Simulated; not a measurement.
# Al2S8P2, a composed functional: a self-consistent calculation at fixed positions

Program: an electronic-structure code (development build), plane waves with its own PAW datasets. The cell is disordered. It was generated, and needn't be a real material.

## Input

Lengths are in Å, energies in eV and positions fractional. Keys for the starting density, mixing and convergence are left out.

```yaml
crystal:
  lattice:
    - [6.417166, 0.414105, 0.340238]
    - [-0.699513, 7.401222, 0.099468]
    - [-0.106955, -0.558953, 6.688685]
  atoms:
    - { symbol: Al, position: [0.087035, 0.898972, 0.328529] }
    - { symbol: S, position: [0.239166, 0.500322, 0.892623] }
    - { symbol: S, position: [0.528378, 0.207679, 0.969999] }
    - { symbol: S, position: [0.856353, 0.234113, 0.65014] }
    - { symbol: S, position: [0.682634, 0.537946, 0.202551] }
    - { symbol: Al, position: [0.449528, 0.827202, 0.703532] }
    - { symbol: S, position: [0.006074, 0.263064, 0.161412] }
    - { symbol: S, position: [0.858582, 0.628371, 0.603131] }
    - { symbol: S, position: [0.311719, 0.196613, 0.588815] }
    - { symbol: S, position: [0.634667, 0.020288, 0.32604] }
    - { symbol: P, position: [0.263561, 0.534451, 0.398358] }
    - { symbol: P, position: [0.881978, 0.929504, 0.917989] }
kpoints:
  mp_grid: { grid: [3, 3, 3], shift: [0.0, 0.0, 0.5] }
magnetization:
  spin_polarized: false
scf:
  occupations: { method: fermi_dirac }
  lower_state_search: "off"
hamiltonian:
  pseudopotentials: { kind: paw }
  xc: { exchange: rpbe, correlation: lda }
basis:
  ecutwfc: 420
```

## Result

- Free energy: -10022.7233 eV per cell, -835.2269 eV per atom (its zero depends on the PAW datasets)
- Energy extrapolated to zero smearing: -10022.5205 eV per cell
- Valence electrons: 64
- k-points at the start of the run: 14
- Spin: not polarised

Electrons near each atom are the smooth valence density's integral over a sphere (radii in Å: Al 1.40, S 1.32, P 1.39). The spheres may overlap, only waves up to 11 Å⁻¹ are summed, and the values aren't ionic charges.

| Atom | Electrons |
|---|---|
| Al 1 | 1.49 |
| S 2 | 4.88 |
| S 3 | 4.82 |
| S 4 | 4.83 |
| S 5 | 4.84 |
| Al 6 | 1.48 |
| S 7 | 4.88 |
| S 8 | 4.94 |
| S 9 | 4.91 |
| S 10 | 4.92 |
| P 11 | 3.77 |
| P 12 | 3.79 |

Long-wave Fourier components of the smooth valence density, as the integral over the cell of the density times exp(-iG·r), in electrons:

| h k l | d, Å | Re | Im |
|---|---|---|---|
| 0 1 0 | 7.415 | -3.18 | -10.1 |
| 0 0 1 | 6.694 | -1.79 | 0.03 |
| 1 0 0 | 6.434 | 1.78 | 4.36 |
| 0 1 -1 | 5.144 | -1.01 | -2.81 |
| 1 -1 0 | 4.926 | -0.05 | 3.93 |
| 0 1 1 | 4.811 | 0.23 | -2.21 |
| 1 1 0 | 4.796 | -4.46 | 5.98 |
| 1 0 1 | 4.709 | 2.10 | 2.60 |
| 1 0 -1 | 4.572 | -4.13 | -1.44 |
| 1 -1 1 | 4.101 | 3.57 | 2.02 |
| 1 1 -1 | 3.939 | 8.31 | 4.89 |
| 1 1 1 | 3.860 | 0.53 | 2.29 |
| 1 -1 -1 | 3.846 | -0.54 | 1.83 |
| 0 2 0 | 3.708 | 0.76 | -7.70 |

This state isn't known to be the ground state.
